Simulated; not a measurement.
# Ag4P8, PBE: a self-consistent calculation at fixed positions

Program: an electronic-structure code (development build), plane waves with its own PAW datasets. The cell is strained, with displaced atoms. It was generated, and needn't be a real material.

## Input

Lengths are in Å, energies in eV and positions fractional. Keys for the starting density, mixing and convergence are left out.

```yaml
crystal:
  lattice:
    - [6.350871, -0.05454, -0.2651]
    - [-0.044381, 4.93162, 0.027671]
    - [2.868341, 0.011909, 7.052207]
  atoms:
    - { symbol: Ag, position: [0.752663, 0.4799, 0.42351] }
    - { symbol: Ag, position: [0.80229, 0.932885, 0.086797] }
    - { symbol: Ag, position: [0.261328, 0.478423, 0.613414] }
    - { symbol: Ag, position: [0.2303, 0.078869, 0.894479] }
    - { symbol: P, position: [0.574452, 0.784248, 0.663256] }
    - { symbol: P, position: [0.932642, 0.29323, 0.807005] }
    - { symbol: P, position: [0.409112, 0.28052, 0.295731] }
    - { symbol: P, position: [0.083477, 0.70763, 0.217134] }
    - { symbol: P, position: [0.868128, 0.068309, 0.611026] }
    - { symbol: P, position: [0.693234, 0.606262, 0.930703] }
    - { symbol: P, position: [0.14072, 0.916904, 0.467759] }
    - { symbol: P, position: [0.347209, 0.329648, 0.063116] }
kpoints:
  mp_grid: { grid: [3, 4, 3], shift: [0.5, 0.5, 0.0] }
magnetization:
  spin_polarized: false
scf:
  occupations: { method: fermi_dirac }
  lower_state_search: "off"
hamiltonian:
  pseudopotentials: { kind: paw }
  xc: pbe
basis:
  ecutwfc: 420
```

## Result

- Free energy: -36402.4524 eV per cell, -3033.5377 eV per atom (its zero depends on the PAW datasets)
- Energy extrapolated to zero smearing: -36402.4148 eV per cell
- Valence electrons: 116
- k-points at the start of the run: 18
- Spin: not polarised

Electrons near each atom are the smooth valence density's integral over a sphere (radii in Å: Ag 1.40, P 1.39). The spheres may overlap, only waves up to 11 Å⁻¹ are summed, and the values aren't ionic charges.

| Atom | Electrons |
|---|---|
| Ag 1 | 18.18 |
| Ag 2 | 18.21 |
| Ag 3 | 18.27 |
| Ag 4 | 18.40 |
| P 5 | 4.58 |
| P 6 | 5.24 |
| P 7 | 4.84 |
| P 8 | 4.51 |
| P 9 | 5.48 |
| P 10 | 4.72 |
| P 11 | 5.03 |
| P 12 | 5.22 |

Long-wave Fourier components of the smooth valence density, as its integral over the cell times exp(-iG·r), in electrons:

| h k l | d, Å | Re | Im |
|---|---|---|---|
| 0 0 1 | 7.165 | -0.72 | 6.33 |
| 1 0 0 | 5.982 | 8.30 | -1.10 |
| 1 0 1 | 5.620 | 29.4 | -1.68 |
| 0 1 0 | 4.931 | -3.05 | -5.88 |
| 0 1 1 | 4.081 | 46.0 | 0.63 |
| 0 1 -1 | 4.043 | 30.7 | 0.66 |
| 1 0 -1 | 3.978 | -20.3 | 0.05 |
| 1 -1 0 | 3.843 | 24.3 | -2.31 |
| 1 1 0 | 3.768 | -4.68 | 1.25 |
| 1 -1 1 | 3.727 | 3.89 | 2.85 |
| 1 1 1 | 3.686 | -1.05 | 0.12 |
| 1 0 2 | 3.668 | 1.73 | 8.07 |
| 0 0 2 | 3.583 | 18.7 | -2.77 |
| 2 0 1 | 3.167 | 5.70 | -0.89 |

This state isn't known to be the ground state.
